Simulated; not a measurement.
# Ir4Ce2Ti4, PBE: a self-consistent calculation at fixed positions

Program: an electronic-structure code (development build), plane waves with its own PAW datasets. The cell is a known structure type with other elements put in, at an estimated volume. It was generated, and needn't be a real material.

## Input

Lengths are in Å, energies in eV and positions fractional. Keys for the starting density, mixing and convergence are left out.

```yaml
crystal:
  lattice:
    - [4.17455273, 0.0, 0.0]
    - [0.0, 4.17455273, 0.0]
    - [0.0, 0.0, 9.31967249]
  atoms:
    - { symbol: Ir, position: [0.0, 0.5, 0.6391] }
    - { symbol: Ir, position: [0.5, 0.0, 0.3609] }
    - { symbol: Ce, position: [0.0, 0.5, 0.2434] }
    - { symbol: Ce, position: [0.5, 0.0, 0.7566] }
    - { symbol: Ti, position: [0.0, 0.0, 0.5] }
    - { symbol: Ti, position: [0.5, 0.5, 0.5] }
    - { symbol: Ir, position: [0.0, 0.0, 0.0] }
    - { symbol: Ir, position: [0.5, 0.5, 0.0] }
    - { symbol: Ti, position: [0.0, 0.5, 0.894] }
    - { symbol: Ti, position: [0.5, 0.0, 0.106] }
kpoints:
  mp_grid: { grid: [4, 4, 2], shift: [0.0, 0.0, 0.5] }
magnetization:
  spin_polarized: true
scf:
  occupations: { method: fermi_dirac }
hamiltonian:
  pseudopotentials: { kind: paw }
  xc: pbe
basis:
  ecutwfc: 420
```

## Result

- Free energy: -70892.9235 eV per cell, -7089.2924 eV per atom (its zero depends on the PAW datasets)
- Energy extrapolated to zero smearing: -70892.6584 eV per cell
- Valence electrons: 140
- k-points at the start of the run: 6
- Spin: collinear, with every site's spin moment under 0.01 μB

Electrons near each atom are the smooth valence density's integral over a sphere (radii in Å: Ir 1.40, Ce 1.40, Ti 1.40). The spheres may overlap, only waves up to 11 Å⁻¹ are summed, and the values aren't ionic charges.

| Atom | Electrons |
|---|---|
| Ir 1 | 16.45 |
| Ir 2 | 16.45 |
| Ce 3 | 9.50 |
| Ce 4 | 9.50 |
| Ti 5 | 11.57 |
| Ti 6 | 11.57 |
| Ir 7 | 16.66 |
| Ir 8 | 16.66 |
| Ti 9 | 12.31 |
| Ti 10 | 12.31 |

Long-wave Fourier components of the smooth valence density, as its integral over the cell times exp(-iG·r), in electrons:

| h k l | d, Å | Re | Im |
|---|---|---|---|
| 0 0 1 | 9.320 | 7.51 | 0.00 |
| 0 0 2 | 4.660 | 30.1 | 0.00 |
| 0 1 1 | 3.810 | 0.00 | -16.5 |
| 0 1 -1 | 3.810 | 0.00 | 16.5 |
| 1 0 1 | 3.810 | 0.00 | 16.5 |
| 1 0 -1 | 3.810 | 0.00 | -16.5 |
| 0 1 2 | 3.109 | 0.00 | 6.40 |
| 0 1 -2 | 3.109 | 0.00 | -6.40 |
| 1 0 2 | 3.109 | 0.00 | -6.40 |
| 1 0 -2 | 3.109 | 0.00 | 6.40 |
| 0 0 3 | 3.107 | 15.9 | 0.00 |
| 1 1 0 | 2.952 | -8.84 | 0.00 |
| 1 -1 0 | 2.952 | -8.84 | 0.00 |
| 1 1 1 | 2.814 | 5.48 | 0.00 |

This state isn't known to be the ground state. An open f shell has many self-consistent states, and a run often ends in a higher one.
